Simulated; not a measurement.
# In2Nb2O8, r2SCAN +U: a self-consistent calculation at fixed positions

Program: an electronic-structure code (development build), plane waves with its own PAW datasets. The cell matches entry 1524100 of the Crystallography Open Database, at 0.996 times its volume per atom.

## Input

Lengths are in Å, energies in eV and positions fractional. Keys for the starting density, mixing and convergence are left out.

```yaml
crystal:
  lattice:
    - [5.136571, 0.0, 0.0]
    - [0.0, 5.762565, 0.0]
    - [-0.095222, 0.0, 4.827577]
  atoms:
    - { symbol: In, position: [0.25, 0.3175, 0.5] }
    - { symbol: In, position: [0.75, 0.6825, 0.5] }
    - { symbol: Nb, position: [0.25, 0.8221, 0.0] }
    - { symbol: Nb, position: [0.75, 0.1779, 0.0] }
    - { symbol: O, position: [0.901, 0.382, 0.26] }
    - { symbol: O, position: [0.599, 0.382, 0.74] }
    - { symbol: O, position: [0.099, 0.618, 0.74] }
    - { symbol: O, position: [0.401, 0.618, 0.26] }
    - { symbol: O, position: [0.438, 0.102, 0.217] }
    - { symbol: O, position: [0.062, 0.102, 0.783] }
    - { symbol: O, position: [0.562, 0.898, 0.783] }
    - { symbol: O, position: [0.938, 0.898, 0.217] }
kpoints:
  mp_grid: { grid: [4, 3, 4], shift: [0.5, 0.5, 0.0] }
magnetization:
  spin_polarized: false
scf:
  occupations: { method: fermi_dirac }
  lower_state_search: "off"
hamiltonian:
  pseudopotentials: { kind: paw }
  xc: r2scan
  hubbard:
    projectors: all-electron-ortho-atomic
    sites: [{ species: Nb, l: d, u: 2.53, j: 0.78 }]
basis:
  ecutwfc: 500
```

## Result

- Free energy: -24905.2468 eV per cell, -2075.4372 eV per atom (its zero depends on the PAW datasets)
- Energy extrapolated to zero smearing: -24905.2468 eV per cell
- Valence electrons: 100
- k-points at the start of the run: 16
- Spin: not polarised

Electrons near each atom are the smooth valence density's integral over a sphere (radii in Å: In 1.40, Nb 1.40, O 0.95). The spheres may overlap, only waves up to 11 Å⁻¹ are summed, and the values aren't ionic charges.

| Atom | Electrons |
|---|---|
| In 1 | 11.60 |
| In 2 | 11.60 |
| Nb 3 | 12.03 |
| Nb 4 | 12.03 |
| O 5 | 5.81 |
| O 6 | 5.81 |
| O 7 | 5.81 |
| O 8 | 5.81 |
| O 9 | 5.82 |
| O 10 | 5.82 |
| O 11 | 5.82 |
| O 12 | 5.82 |

Eigenvalues of the Hubbard occupation matrices (for one spin):

- Nb 3 4d: 0.24 0.25 0.27 0.35 0.35
- Nb 4 4d: 0.24 0.25 0.27 0.35 0.35

Long-wave Fourier components of the smooth valence density, as its integral over the cell times exp(-iG·r), in electrons:

| h k l | d, Å | Re | Im |
|---|---|---|---|
| 0 1 0 | 5.763 | 1.65 | 0.00 |
| 0 0 1 | 4.828 | 2.03 | 0.00 |
| 1 1 0 | 3.834 | 1.89 | 0.00 |
| 1 -1 0 | 3.834 | -1.89 | 0.00 |
| 0 1 1 | 3.701 | 18.3 | 0.00 |
| 0 1 -1 | 3.701 | 18.3 | 0.00 |
| 1 1 -1 | 3.024 | 24.4 | 0.00 |
| 1 -1 -1 | 3.024 | -24.4 | 0.00 |
| 1 1 1 | 2.981 | 23.8 | 0.00 |
| 1 -1 1 | 2.981 | -23.8 | 0.00 |
| 0 2 0 | 2.881 | -10.8 | 0.00 |
| 2 0 0 | 2.568 | -7.32 | 0.00 |
| 1 2 0 | 2.513 | 3.07 | 0.00 |
| 1 -2 0 | 2.513 | -3.07 | 0.00 |

This state isn't known to be the ground state.
